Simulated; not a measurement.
# Zn2Ca4N2, r2SCAN: a self-consistent calculation at fixed positions

Program: an electronic-structure code (development build), plane waves with its own PAW datasets. The cell is a known structure type with other elements put in, at an estimated volume. It was generated, and needn't be a real material.

## Input

Lengths are in Å, energies in eV and positions fractional. Keys for the starting density, mixing and convergence are left out.

```yaml
crystal:
  lattice:
    - [3.344681, 0.0, 0.0]
    - [1.67234, -9.566241, 0.0]
    - [0.0, 0.0, -4.705469]
  atoms:
    - { symbol: Zn, position: [0.03863, 0.92274, 0.75] }
    - { symbol: Zn, position: [0.96137, 0.07726, 0.25] }
    - { symbol: Ca, position: [0.21876, 0.56248, 0.75] }
    - { symbol: Ca, position: [0.78124, 0.43752, 0.25] }
    - { symbol: "N", position: [0.80094, 0.39812, 0.75] }
    - { symbol: "N", position: [0.19906, 0.60188, 0.25] }
    - { symbol: Ca, position: [0.37994, 0.24012, 0.75] }
    - { symbol: Ca, position: [0.62006, 0.75988, 0.25] }
kpoints:
  mp_grid: { grid: [6, 2, 4], shift: [0.5, 0.0, 0.0] }
magnetization:
  spin_polarized: false
scf:
  occupations: { method: fermi_dirac }
  lower_state_search: "off"
hamiltonian:
  pseudopotentials: { kind: paw }
  xc: r2scan
basis:
  ecutwfc: 500
```

## Result

- Free energy: -14712.3999 eV per cell, -1839.0500 eV per atom (its zero depends on the PAW datasets)
- Energy extrapolated to zero smearing: -14712.3534 eV per cell
- Valence electrons: 74
- k-points at the start of the run: 18
- Spin: not polarised

Electrons near each atom are the smooth valence density's integral over a sphere (radii in Å: Zn 1.40, Ca 1.40, N 1.02). The spheres may overlap, only waves up to 11 Å⁻¹ are summed, and the values aren't ionic charges.

| Atom | Electrons |
|---|---|
| Zn 1 | 11.05 |
| Zn 2 | 11.05 |
| Ca 3 | 8.84 |
| Ca 4 | 8.84 |
| N 5 | 4.93 |
| N 6 | 4.93 |
| Ca 7 | 8.69 |
| Ca 8 | 8.69 |

Long-wave Fourier components of the smooth valence density, as its integral over the cell times exp(-iG·r), in electrons:

| h k l | d, Å | Re | Im |
|---|---|---|---|
| 0 1 0 | 9.566 | -3.55 | 0.00 |
| 0 2 0 | 4.783 | 10.0 | 0.00 |
| 0 1 1 | 4.222 | 4.93 | 0.00 |
| 0 1 -1 | 4.222 | -4.93 | 0.00 |
| 0 2 1 | 3.354 | -12.2 | 0.00 |
| 0 2 -1 | 3.354 | 12.2 | 0.00 |
| 1 0 0 | 3.295 | 13.3 | 0.00 |
| 1 1 0 | 3.295 | 13.3 | 0.00 |
| 0 3 0 | 3.189 | -2.31 | 0.00 |
| 1 2 0 | 2.962 | 7.29 | 0.00 |
| 1 -1 0 | 2.962 | 7.29 | 0.00 |
| 1 0 1 | 2.699 | 14.9 | 0.00 |
| 1 0 -1 | 2.699 | -14.9 | 0.00 |
| 1 1 1 | 2.699 | -14.9 | 0.00 |

This state isn't known to be the ground state.
